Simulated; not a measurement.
# Th6Ge4, r2SCAN: a self-consistent calculation at fixed positions

Program: an electronic-structure code (development build), plane waves with its own PAW datasets. The cell is a known structure type with other elements put in, at an estimated volume, with no exact symmetry. It was generated, and needn't be a real material.

## Input

Lengths are in Å, energies in eV and positions fractional. Keys for the starting density, mixing and convergence are left out.

```yaml
crystal:
  lattice:
    - [8.10291248, 0.01415199, 0.05191772]
    - [0.01415199, 7.97404577, -0.01459675]
    - [0.02738604, -0.00769998, 4.39366753]
  atoms:
    - { symbol: Th, position: [0.00537, 0.998524, 0.009307] }
    - { symbol: Th, position: [0.519522, 0.464411, 0.993087] }
    - { symbol: Th, position: [0.173367, 0.685564, 0.519163] }
    - { symbol: Th, position: [0.326636, 0.179785, 0.460993] }
    - { symbol: Th, position: [0.803751, 0.288426, 0.522568] }
    - { symbol: Th, position: [0.672828, 0.797802, 0.562764] }
    - { symbol: Ge, position: [0.378397, 0.923452, 0.976832] }
    - { symbol: Ge, position: [0.09822, 0.376446, 0.007119] }
    - { symbol: Ge, position: [0.620148, 0.109271, 0.020742] }
    - { symbol: Ge, position: [0.900566, 0.627939, 0.975248] }
kpoints:
  mp_grid: { grid: [3, 3, 4], shift: [0.5, 0.5, 0.0] }
magnetization:
  spin_polarized: false
scf:
  occupations: { method: fermi_dirac }
  lower_state_search: "off"
hamiltonian:
  pseudopotentials: { kind: paw }
  xc: r2scan
basis:
  ecutwfc: 500
```

## Result

- Free energy: -96684.6386 eV per cell, -9668.4639 eV per atom (its zero depends on the PAW datasets)
- Energy extrapolated to zero smearing: -96684.4820 eV per cell
- Valence electrons: 128
- k-points at the start of the run: 19
- Spin: not polarised

Electrons near each atom are the smooth valence density's integral over a sphere (radii in Å: Th 1.40, Ge 1.40). The spheres may overlap, only waves up to 11 Å⁻¹ are summed, and the values aren't ionic charges.

| Atom | Electrons |
|---|---|
| Th 1 | 8.58 |
| Th 2 | 8.54 |
| Th 3 | 8.44 |
| Th 4 | 8.53 |
| Th 5 | 8.54 |
| Th 6 | 8.46 |
| Ge 7 | 13.14 |
| Ge 8 | 13.01 |
| Ge 9 | 13.22 |
| Ge 10 | 13.09 |

Long-wave Fourier components of the smooth valence density, as its integral over the cell times exp(-iG·r), in electrons:

| h k l | d, Å | Re | Im |
|---|---|---|---|
| 1 0 0 | 8.102 | 1.04 | 1.48 |
| 0 1 0 | 7.974 | 4.49 | -4.19 |
| 1 1 0 | 5.693 | -17.5 | 2.18 |
| 1 -1 0 | 5.673 | -17.6 | -6.64 |
| 0 0 1 | 4.393 | 33.3 | 4.14 |
| 2 0 0 | 4.051 | 5.28 | -3.07 |
| 0 2 0 | 3.987 | 1.55 | -1.82 |
| 1 0 1 | 3.883 | -0.11 | 0.86 |
| 0 1 -1 | 3.854 | 9.03 | -1.15 |
| 0 1 1 | 3.842 | -3.91 | -4.22 |
| 1 0 -1 | 3.842 | 5.24 | -0.13 |
| 2 1 0 | 3.617 | -15.1 | 3.63 |
| 2 -1 0 | 3.607 | 7.73 | 4.04 |
| 1 2 0 | 3.582 | 8.57 | -6.07 |

This state isn't known to be the ground state.
